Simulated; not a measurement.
# C2Cl6F6Si2, PBE: a self-consistent calculation at fixed positions

Program: an electronic-structure code (development build), plane waves with its own PAW datasets. The cell matches entry 7221523 of the Crystallography Open Database, at 0.980 times its volume per atom.

## Input

Lengths are in Å, energies in eV and positions fractional. Keys for the starting density, mixing and convergence are left out.

```yaml
crystal:
  lattice:
    - [5.78368, 4.660621, 0.0]
    - [5.78368, -4.660621, 0.0]
    - [0.293555, 0.0, -6.179041]
  atoms:
    - { symbol: C, position: [0.3542, 0.3542, 0.2408] }
    - { symbol: C, position: [0.6458, 0.6458, 0.7592] }
    - { symbol: Cl, position: [0.3005, 0.9488, 0.19383] }
    - { symbol: Cl, position: [0.0512, 0.6995, 0.80617] }
    - { symbol: Cl, position: [0.6995, 0.0512, 0.80617] }
    - { symbol: Cl, position: [0.9488, 0.3005, 0.19383] }
    - { symbol: F, position: [0.37036, 0.37036, 0.0265] }
    - { symbol: F, position: [0.62964, 0.62964, 0.9735] }
    - { symbol: Cl, position: [0.17275, 0.17275, 0.6389] }
    - { symbol: Cl, position: [0.82725, 0.82725, 0.3611] }
    - { symbol: Si, position: [0.19175, 0.19175, 0.31805] }
    - { symbol: Si, position: [0.80825, 0.80825, 0.68195] }
    - { symbol: F, position: [0.52016, 0.29056, 0.3157] }
    - { symbol: F, position: [0.70944, 0.47984, 0.6843] }
    - { symbol: F, position: [0.47984, 0.70944, 0.6843] }
    - { symbol: F, position: [0.29056, 0.52016, 0.3157] }
kpoints:
  mp_grid: { grid: [3, 3, 3], shift: [0.0, 0.0, 0.0] }
magnetization:
  spin_polarized: false
scf:
  occupations: { method: fermi_dirac }
  lower_state_search: "off"
hamiltonian:
  pseudopotentials: { kind: paw }
  xc: pbe
basis:
  ecutwfc: 420
```

## Result

- Free energy: -13106.1299 eV per cell, -819.1331 eV per atom (its zero depends on the PAW datasets)
- Energy extrapolated to zero smearing: -13106.1299 eV per cell
- Valence electrons: 100
- k-points at the start of the run: 10
- Spin: not polarised

Electrons near each atom are the smooth valence density's integral over a sphere (radii in Å: C 1.06, Cl 1.28, F 0.96, Si 1.40). The spheres may overlap, only waves up to 11 Å⁻¹ are summed, and the values aren't ionic charges.

| Atom | Electrons |
|---|---|
| C 1 | 5.89 |
| C 2 | 5.89 |
| Cl 3 | 6.33 |
| Cl 4 | 6.33 |
| Cl 5 | 6.33 |
| Cl 6 | 6.33 |
| F 7 | 6.88 |
| F 8 | 6.88 |
| Cl 9 | 6.33 |
| Cl 10 | 6.33 |
| Si 11 | 4.75 |
| Si 12 | 4.75 |
| F 13 | 6.89 |
| F 14 | 6.89 |
| F 15 | 6.89 |
| F 16 | 6.89 |

Long-wave Fourier components of the smooth valence density, as the integral over the cell of the density times exp(-iG·r), in electrons:

| h k l | d, Å | Re | Im |
|---|---|---|---|
| 0 1 0 | 7.255 | -14.2 | 0.00 |
| 1 0 0 | 7.255 | -14.2 | 0.00 |
| 0 0 1 | 6.179 | 0.96 | 0.00 |
| 1 1 0 | 5.777 | -3.18 | 0.00 |
| 1 0 1 | 4.775 | -22.8 | 0.00 |
| 0 1 1 | 4.775 | -22.8 | 0.00 |
| 1 -1 0 | 4.661 | 23.9 | 0.00 |
| 1 0 -1 | 4.636 | 14.8 | 0.00 |
| 0 1 -1 | 4.636 | 14.8 | 0.00 |
| 1 1 1 | 4.324 | 13.9 | 0.00 |
| 1 1 -1 | 4.123 | -13.4 | 0.00 |
| 1 -1 1 | 3.721 | 0.09 | 0.00 |
| 1 -1 -1 | 3.721 | 0.09 | 0.00 |
| 0 2 0 | 3.627 | -8.10 | 0.00 |

This state isn't known to be the ground state.
